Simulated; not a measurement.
# Si2ErPd2, PBE: a self-consistent calculation at fixed positions

Program: an electronic-structure code (development build), plane waves with its own PAW datasets. The cell matches entry 1541048 of the Crystallography Open Database, at 0.978 times its volume per atom.

## Input

Lengths are in Å, energies in eV and positions fractional. Keys for the starting density, mixing and convergence are left out.

```yaml
crystal:
  lattice:
    - [0.0, 4.041397, 0.0]
    - [4.041397, 0.0, 0.0]
    - [2.020699, 2.020699, -4.890468]
  atoms:
    - { symbol: Si, position: [0.384, 0.384, 0.232] }
    - { symbol: Si, position: [0.616, 0.616, 0.768] }
    - { symbol: Er, position: [0.0, 0.0, 0.0] }
    - { symbol: Pd, position: [0.75, 0.25, 0.5] }
    - { symbol: Pd, position: [0.25, 0.75, 0.5] }
kpoints:
  mp_grid: { grid: [5, 5, 4], shift: [0.5, 0.5, 0.0] }
magnetization:
  spin_polarized: false
scf:
  occupations: { method: fermi_dirac }
  lower_state_search: "off"
hamiltonian:
  pseudopotentials: { kind: paw }
  xc: pbe
basis:
  ecutwfc: 420
```

## Result

- Free energy: -27307.5826 eV per cell, -5461.5165 eV per atom (its zero depends on the PAW datasets)
- Energy extrapolated to zero smearing: -27307.2860 eV per cell
- Valence electrons: 66
- k-points at the start of the run: 33
- Spin: not polarised

Electrons near each atom are the smooth valence density's integral over a sphere (radii in Å: Si 1.40, Er 1.40, Pd 1.40). The spheres may overlap, only waves up to 11 Å⁻¹ are summed, and the values aren't ionic charges.

| Atom | Electrons |
|---|---|
| Si 1 | 3.92 |
| Si 2 | 3.92 |
| Er 3 | 20.04 |
| Pd 4 | 17.69 |
| Pd 5 | 17.69 |

Long-wave Fourier components of the smooth valence density, as its integral over the cell times exp(-iG·r), in electrons:

| h k l | d, Å | Re | Im |
|---|---|---|---|
| 0 0 1 | 4.891 | -11.3 | 0.00 |
| 0 1 0 | 3.735 | 13.8 | 0.00 |
| 0 1 1 | 3.735 | 13.8 | 0.00 |
| 1 0 0 | 3.735 | 13.8 | 0.00 |
| 1 0 1 | 3.735 | 13.8 | 0.00 |
| 1 1 1 | 2.858 | -6.45 | 0.00 |
| 1 -1 0 | 2.858 | -6.45 | 0.00 |
| 0 1 2 | 2.538 | 13.5 | 0.00 |
| 1 0 2 | 2.538 | 13.5 | 0.00 |
| 0 1 -1 | 2.538 | 13.5 | 0.00 |
| 1 0 -1 | 2.538 | 13.5 | 0.00 |
| 1 1 0 | 2.467 | 32.1 | 0.00 |
| 1 1 2 | 2.467 | 32.1 | 0.00 |
| 1 -1 1 | 2.467 | 32.1 | 0.00 |

This state isn't known to be the ground state.
